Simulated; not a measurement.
# MoN2, PBEsol with spin-orbit coupling: a self-consistent calculation at fixed positions

Program: an electronic-structure code (development build), plane waves with its own PAW datasets. The cell is a known structure type with other elements put in, at an estimated volume. It was generated, and needn't be a real material.

## Input

Lengths are in Å, energies in eV and positions fractional. Keys for the starting density, mixing and convergence are left out.

```yaml
crystal:
  lattice:
    - [0.0, 2.4926, 2.4926]
    - [2.4926, 0.0, 2.4926]
    - [2.4926, 2.4926, 0.0]
  atoms:
    - { symbol: Mo, position: [0.0, 0.0, 0.0], spin: 2, spin_axis: [0.70711, 0.70711, 0.0] }
    - { symbol: "N", position: [0.25, 0.25, 0.25] }
    - { symbol: "N", position: [0.75, 0.75, 0.75] }
kpoints:
  mp_grid: { grid: [6, 6, 6], shift: [0.0, 0.0, 0.0] }
magnetization:
  noncollinear: true
  spin_orbit: true
scf:
  occupations: { method: fermi_dirac, width: 0.0172 }
hamiltonian:
  pseudopotentials: { kind: paw_fr }
  xc: pbesol
basis:
  ecutwfc: 420
```

## Result

- Free energy: -5654.4177 eV per cell, -1884.8059 eV per atom (its zero depends on the PAW datasets)
- Energy extrapolated to zero smearing: -5654.4166 eV per cell
- Valence electrons: 24
- k-points at the start of the run: 46
- Spin: spinor wavefunctions
- Total spin moment of the cell: about (0.1, 0.1, 0.0) μB

Electrons near each atom are the smooth valence density's integral over a sphere (radii in Å: Mo 1.40, N 1.02). The spheres may overlap, only waves up to 11 Å⁻¹ are summed, and the values aren't ionic charges. The spin moments are the program's own, under a smooth weight round each atom that overlaps its neighbours', so an atom can show some of a neighbour's spin and they needn't add up to the total.

| Atom | Electrons | Spin moment (x, y, z), μB |
|---|---|---|
| Mo 1 | 12.89 | 0.30, 0.30, 0.00 |
| N 2 | 4.85 | -0.13, -0.13, 0.00 |
| N 3 | 4.85 | -0.13, -0.13, 0.00 |

Long-wave Fourier components of the smooth valence density, as its integral over the cell times exp(-iG·r), in electrons:

| h k l | d, Å | Re | Im |
|---|---|---|---|
| 0 0 1 | 2.878 | 7.25 | 0.00 |
| 0 1 0 | 2.878 | 7.25 | 0.00 |
| 1 0 0 | 2.878 | 7.25 | 0.00 |
| 1 1 1 | 2.878 | 7.25 | 0.00 |
| 0 1 1 | 2.493 | 0.45 | 0.00 |
| 1 0 1 | 2.493 | 0.45 | 0.00 |
| 1 1 0 | 2.493 | 0.45 | 0.00 |
| 0 1 -1 | 1.762 | 6.52 | 0.00 |
| 1 0 -1 | 1.762 | 6.52 | 0.00 |
| 1 1 2 | 1.762 | 6.52 | 0.00 |
| 1 -1 0 | 1.762 | 6.52 | 0.00 |
| 1 2 1 | 1.762 | 6.52 | 0.00 |
| 2 1 1 | 1.762 | 6.52 | 0.00 |
| 0 1 2 | 1.503 | 2.19 | 0.00 |

This state isn't known to be the ground state.
